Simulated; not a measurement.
# Rb2Se, PBEsol: a self-consistent calculation at fixed positions

Program: an electronic-structure code (development build), plane waves with its own PAW datasets. The cell is a known structure type with other elements put in, at an estimated volume. It was generated, and needn't be a real material.

## Input

Lengths are in Å, energies in eV and positions fractional. Keys for the starting density, mixing and convergence are left out.

```yaml
crystal:
  lattice:
    - [0.0, 3.877822, 3.877822]
    - [3.877822, 0.0, 3.877822]
    - [3.877822, 3.877822, 0.0]
  atoms:
    - { symbol: Rb, position: [0.25, 0.25, 0.25] }
    - { symbol: Rb, position: [0.75, 0.75, 0.75] }
    - { symbol: Se, position: [0.0, 0.0, 0.0] }
kpoints:
  mp_grid: { grid: [4, 4, 4], shift: [0.0, 0.0, 0.0] }
magnetization:
  spin_polarized: false
scf:
  occupations: { method: fermi_dirac }
  lower_state_search: "off"
hamiltonian:
  pseudopotentials: { kind: paw }
  xc: pbesol
basis:
  ecutwfc: 420
```

## Result

- Free energy: -11861.3158 eV per cell, -3953.7719 eV per atom (its zero depends on the PAW datasets)
- Energy extrapolated to zero smearing: -11861.3158 eV per cell
- Valence electrons: 34
- k-points at the start of the run: 8
- Spin: not polarised

Electrons near each atom are the smooth valence density's integral over a sphere (radii in Å: Rb 1.40, Se 1.40). The spheres may overlap, only waves up to 11 Å⁻¹ are summed, and the values aren't ionic charges.

| Atom | Electrons |
|---|---|
| Rb 1 | 7.48 |
| Rb 2 | 7.48 |
| Se 3 | 15.04 |

Long-wave Fourier components of the smooth valence density, as its integral over the cell times exp(-iG·r), in electrons:

| h k l | d, Å | Re | Im |
|---|---|---|---|
| 0 0 1 | 4.478 | 13.6 | 0.00 |
| 0 1 0 | 4.478 | 13.6 | 0.00 |
| 1 0 0 | 4.478 | 13.6 | 0.00 |
| 1 1 1 | 4.478 | 13.6 | 0.00 |
| 0 1 1 | 3.878 | 1.78 | 0.00 |
| 1 0 1 | 3.878 | 1.78 | 0.00 |
| 1 1 0 | 3.878 | 1.78 | 0.00 |
| 0 1 -1 | 2.742 | 17.5 | 0.00 |
| 1 0 -1 | 2.742 | 17.5 | 0.00 |
| 1 1 2 | 2.742 | 17.5 | 0.00 |
| 1 -1 0 | 2.742 | 17.5 | 0.00 |
| 1 2 1 | 2.742 | 17.5 | 0.00 |
| 2 1 1 | 2.742 | 17.5 | 0.00 |
| 0 1 2 | 2.338 | 8.89 | 0.00 |

This state isn't known to be the ground state.
